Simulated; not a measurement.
# Bi2, PBE: a self-consistent calculation at fixed positions

Program: an electronic-structure code (development build), plane waves with its own PAW datasets. The cell is a known structure type with other elements put in, at an estimated volume. It was generated, and needn't be a real material.

## Input

Lengths are in Å, energies in eV and positions fractional. Keys for the starting density, mixing and convergence are left out.

```yaml
crystal:
  lattice:
    - [1.850512, 3.205176, 0.0]
    - [-1.850512, 3.205176, 0.0]
    - [0.0, 0.0, 5.976493]
  atoms:
    - { symbol: Bi, position: [0.33333, 0.33334, 0.25] }
    - { symbol: Bi, position: [0.66666, 0.66667, 0.75] }
kpoints:
  mp_grid: { grid: [6, 6, 3], shift: [0.0, 0.0, 0.5] }
magnetization:
  spin_polarized: false
scf:
  occupations: { method: fermi_dirac, width: 0.0283 }
  lower_state_search: "off"
hamiltonian:
  pseudopotentials: { kind: paw }
  xc: pbe
basis:
  ecutwfc: 420
```

## Result

- Free energy: -24792.8361 eV per cell, -12396.4181 eV per atom (its zero depends on the PAW datasets)
- Energy extrapolated to zero smearing: -24792.8340 eV per cell
- Valence electrons: 30
- k-points at the start of the run: 14
- Spin: not polarised

Electrons near each atom are the smooth valence density's integral over a sphere (radii in Å: Bi 1.40). The spheres may overlap, only waves up to 11 Å⁻¹ are summed, and the values aren't ionic charges.

| Atom | Electrons |
|---|---|
| Bi 1 | 12.66 |
| Bi 2 | 12.66 |

Long-wave Fourier components of the smooth valence density, as its integral over the cell times exp(-iG·r), in electrons:

| h k l | d, Å | Re | Im |
|---|---|---|---|
| 0 1 0 | 3.205 | -8.37 | 0.00 |
| 1 0 0 | 3.205 | -8.37 | 0.00 |
| 1 1 0 | 3.205 | -8.37 | 0.00 |
| 0 0 2 | 2.988 | -15.6 | 0.00 |
| 0 1 1 | 2.825 | -12.7 | 0.00 |
| 0 1 -1 | 2.825 | 12.7 | 0.00 |
| 1 0 1 | 2.825 | -12.7 | 0.00 |
| 1 0 -1 | 2.825 | 12.7 | 0.00 |
| 1 1 1 | 2.825 | 12.7 | 0.00 |
| 1 1 -1 | 2.825 | -12.7 | 0.00 |
| 0 1 2 | 2.186 | 5.14 | 0.00 |
| 0 1 -2 | 2.186 | 5.14 | 0.00 |
| 1 0 2 | 2.186 | 5.14 | 0.00 |
| 1 0 -2 | 2.186 | 5.14 | 0.00 |

This state isn't known to be the ground state.
